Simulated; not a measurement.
# In4Al2As4, r2SCAN: a self-consistent calculation at fixed positions

Program: an electronic-structure code (development build), plane waves with its own PAW datasets. The cell is a known structure type with other elements put in, then strained and with its atoms displaced. It was generated, and needn't be a real material.

## Input

Lengths are in Å, energies in eV and positions fractional. Keys for the starting density, mixing and convergence are left out.

```yaml
crystal:
  lattice:
    - [2.006082, 3.46653, -0.034322]
    - [-1.995792, 3.460589, -0.031228]
    - [-0.01327, -0.162327, 17.186466]
  atoms:
    - { symbol: In, position: [0.327532, 0.32645, 0.173693] }
    - { symbol: In, position: [0.6552, 0.677396, 0.674424] }
    - { symbol: In, position: [0.337824, 0.32763, 0.32544] }
    - { symbol: In, position: [0.671726, 0.657758, 0.829214] }
    - { symbol: Al, position: [0.995145, 0.001958, 0.001695] }
    - { symbol: Al, position: [0.991825, 0.011675, 0.498258] }
    - { symbol: As, position: [0.340384, 0.330739, 0.606657] }
    - { symbol: As, position: [0.669128, 0.665499, 0.108091] }
    - { symbol: As, position: [0.335837, 0.327511, 0.893801] }
    - { symbol: As, position: [0.685212, 0.671136, 0.392032] }
kpoints:
  mp_grid: { grid: [5, 5, 1], shift: [0.0, 0.5, 0.0] }
magnetization:
  spin_polarized: false
scf:
  occupations: { method: fermi_dirac }
  lower_state_search: "off"
hamiltonian:
  pseudopotentials: { kind: paw }
  xc: r2scan
basis:
  ecutwfc: 500
```

## Result

- Free energy: -42986.5055 eV per cell, -4298.6506 eV per atom (its zero depends on the PAW datasets)
- Energy extrapolated to zero smearing: -42986.4553 eV per cell
- Valence electrons: 118
- k-points at the start of the run: 13
- Spin: not polarised

Electrons near each atom are the smooth valence density's integral over a sphere (radii in Å: In 1.40, Al 1.40, As 1.40). The spheres may overlap, only waves up to 11 Å⁻¹ are summed, and the values aren't ionic charges.

| Atom | Electrons |
|---|---|
| In 1 | 11.67 |
| In 2 | 11.63 |
| In 3 | 11.66 |
| In 4 | 11.66 |
| Al 5 | 1.64 |
| Al 6 | 1.64 |
| As 7 | 14.21 |
| As 8 | 14.24 |
| As 9 | 14.24 |
| As 10 | 14.23 |

Long-wave Fourier components of the smooth valence density, as its integral over the cell times exp(-iG·r), in electrons:

| h k l | d, Å | Re | Im |
|---|---|---|---|
| 0 0 1 | 17.184 | 0.34 | -0.41 |
| 0 0 2 | 8.592 | -9.95 | 0.21 |
| 0 0 3 | 5.728 | -0.03 | 0.86 |
| 0 0 4 | 4.296 | -54.7 | 0.41 |
| 1 0 0 | 3.470 | -37.1 | 0.86 |
| 1 1 0 | 3.463 | -39.3 | 0.47 |
| 0 1 0 | 3.461 | -36.2 | -0.53 |
| 0 0 5 | 3.437 | -0.90 | 0.47 |
| 1 0 -1 | 3.408 | 1.63 | 1.00 |
| 1 1 -1 | 3.407 | -2.11 | -2.87 |
| 0 1 -1 | 3.398 | 1.53 | -0.23 |
| 1 0 1 | 3.394 | -1.86 | -1.71 |
| 0 1 1 | 3.387 | -2.74 | -0.47 |
| 1 1 1 | 3.382 | 2.72 | 0.64 |

This state isn't known to be the ground state.
